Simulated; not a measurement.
# O4F2, r2SCAN: a self-consistent calculation at fixed positions

Program: an electronic-structure code (development build), plane waves with its own PAW datasets. The cell is a known structure type with other elements put in, then strained and with its atoms displaced. It was generated, and needn't be a real material.

## Input

Lengths are in Å, energies in eV and positions fractional. Keys for the starting density, mixing and convergence are left out.

```yaml
crystal:
  lattice:
    - [4.489999, 0.077174, 0.082176]
    - [0.077174, 4.365479, 0.034413]
    - [0.056566, 0.023688, 2.981899]
  atoms:
    - { symbol: O, position: [0.288805, 0.301328, 0.987551] }
    - { symbol: O, position: [0.180372, 0.799377, 0.506022] }
    - { symbol: O, position: [0.695316, 0.700512, 0.996096] }
    - { symbol: O, position: [0.808693, 0.204114, 0.502671] }
    - { symbol: F, position: [0.985667, 0.004374, 0.990252] }
    - { symbol: F, position: [0.504417, 0.494271, 0.475722] }
kpoints:
  mp_grid: { grid: [4, 4, 6], shift: [0.5, 0.5, 0.0] }
magnetization:
  spin_polarized: false
scf:
  occupations: { method: gaussian, width: 0.2353 }
  lower_state_search: "off"
hamiltonian:
  pseudopotentials: { kind: paw }
  xc: r2scan
basis:
  ecutwfc: 500
```

## Result

- Free energy: -3862.4979 eV per cell, -643.7496 eV per atom (its zero depends on the PAW datasets)
- Energy extrapolated to zero smearing: -3862.4039 eV per cell
- Valence electrons: 38
- k-points at the start of the run: 48
- Spin: not polarised

Electrons near each atom are the smooth valence density's integral over a sphere (radii in Å: O 0.95, F 0.96). The spheres may overlap, only waves up to 11 Å⁻¹ are summed, and the values aren't ionic charges.

| Atom | Electrons |
|---|---|
| O 1 | 5.12 |
| O 2 | 5.13 |
| O 3 | 5.13 |
| O 4 | 5.15 |
| F 5 | 6.43 |
| F 6 | 6.42 |

Long-wave Fourier components of the smooth valence density, as its integral over the cell times exp(-iG·r), in electrons:

| h k l | d, Å | Re | Im |
|---|---|---|---|
| 1 0 0 | 4.486 | 1.01 | 0.68 |
| 0 1 0 | 4.363 | -0.18 | -0.38 |
| 1 1 0 | 3.183 | 11.9 | 0.26 |
| 1 -1 0 | 3.075 | 12.2 | 0.45 |
| 0 0 1 | 2.980 | 0.03 | 0.19 |
| 1 0 1 | 2.526 | 4.54 | 1.03 |
| 0 1 1 | 2.478 | 4.91 | 0.96 |
| 0 1 -1 | 2.444 | 4.70 | -0.78 |
| 1 0 -1 | 2.441 | 3.99 | -0.80 |
| 2 0 0 | 2.243 | -1.34 | -0.30 |
| 1 1 1 | 2.217 | -11.7 | -0.63 |
| 0 2 0 | 2.182 | -1.89 | 0.24 |
| 1 -1 1 | 2.156 | 11.0 | 1.06 |
| 1 1 -1 | 2.136 | -11.1 | 0.29 |

This state isn't known to be the ground state.
